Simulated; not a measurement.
# Te4In4Br4, PBE: a self-consistent calculation at fixed positions

Program: an electronic-structure code (development build), plane waves with its own PAW datasets. The cell matches entry 1524712 of the Crystallography Open Database, at 1.002 times its volume per atom.

## Input

Lengths are in Å, energies in eV and positions fractional. Keys for the starting density, mixing and convergence are left out.

```yaml
crystal:
  lattice:
    - [7.353618, 0.0, 0.0]
    - [0.0, 7.58073, 0.0]
    - [3.485145, 0.0, 7.396559]
  atoms:
    - { symbol: Te, position: [0.7758, 0.1308, 0.4414] }
    - { symbol: Te, position: [0.7242, 0.6308, 0.0586] }
    - { symbol: Te, position: [0.2242, 0.8692, 0.5586] }
    - { symbol: Te, position: [0.2758, 0.3692, 0.9414] }
    - { symbol: In, position: [0.8575, 0.3006, 0.1181] }
    - { symbol: In, position: [0.6425, 0.8006, 0.3819] }
    - { symbol: In, position: [0.1425, 0.6994, 0.8819] }
    - { symbol: In, position: [0.3575, 0.1994, 0.6181] }
    - { symbol: Br, position: [0.767, 0.1026, 0.9163] }
    - { symbol: Br, position: [0.733, 0.6026, 0.5837] }
    - { symbol: Br, position: [0.233, 0.8974, 0.0837] }
    - { symbol: Br, position: [0.267, 0.3974, 0.4163] }
kpoints:
  mp_grid: { grid: [3, 3, 3], shift: [0.5, 0.5, 0.5] }
magnetization:
  spin_polarized: false
scf:
  occupations: { method: fermi_dirac }
  lower_state_search: "off"
hamiltonian:
  pseudopotentials: { kind: paw }
  xc: pbe
basis:
  ecutwfc: 420
```

## Result

- Free energy: -61450.5910 eV per cell, -5120.8826 eV per atom (its zero depends on the PAW datasets)
- Energy extrapolated to zero smearing: -61450.5910 eV per cell
- Valence electrons: 144
- k-points at the start of the run: 10
- Spin: not polarised

Electrons near each atom are the smooth valence density's integral over a sphere (radii in Å: Te 1.40, In 1.40, Br 1.40). The spheres may overlap, only waves up to 11 Å⁻¹ are summed, and the values aren't ionic charges.

| Atom | Electrons |
|---|---|
| Te 1 | 14.12 |
| Te 2 | 14.12 |
| Te 3 | 14.12 |
| Te 4 | 14.12 |
| In 5 | 11.48 |
| In 6 | 11.48 |
| In 7 | 11.48 |
| In 8 | 11.48 |
| Br 9 | 6.08 |
| Br 10 | 6.08 |
| Br 11 | 6.08 |
| Br 12 | 6.08 |

Long-wave Fourier components of the smooth valence density, as the integral over the cell of the density times exp(-iG·r), in electrons:

| h k l | d, Å | Re | Im |
|---|---|---|---|
| 1 0 1 | 6.516 | 46.3 | 0.00 |
| 0 1 1 | 5.294 | -28.3 | 0.00 |
| 0 1 -1 | 5.294 | -28.3 | 0.00 |
| 1 1 0 | 5.000 | -0.63 | 0.00 |
| 1 -1 0 | 5.000 | -0.63 | 0.00 |
| 1 1 1 | 4.941 | -19.5 | 0.00 |
| 1 -1 1 | 4.941 | 19.5 | 0.00 |
| 1 0 -1 | 4.145 | -15.9 | 0.00 |
| 0 2 0 | 3.790 | -27.5 | 0.00 |
| 0 0 2 | 3.698 | 43.6 | 0.00 |
| 1 1 -1 | 3.637 | 12.8 | 0.00 |
| 1 -1 -1 | 3.637 | -12.8 | 0.00 |
| 1 1 2 | 3.570 | -34.8 | 0.00 |
| 1 -1 2 | 3.570 | -34.8 | 0.00 |

This state isn't known to be the ground state.
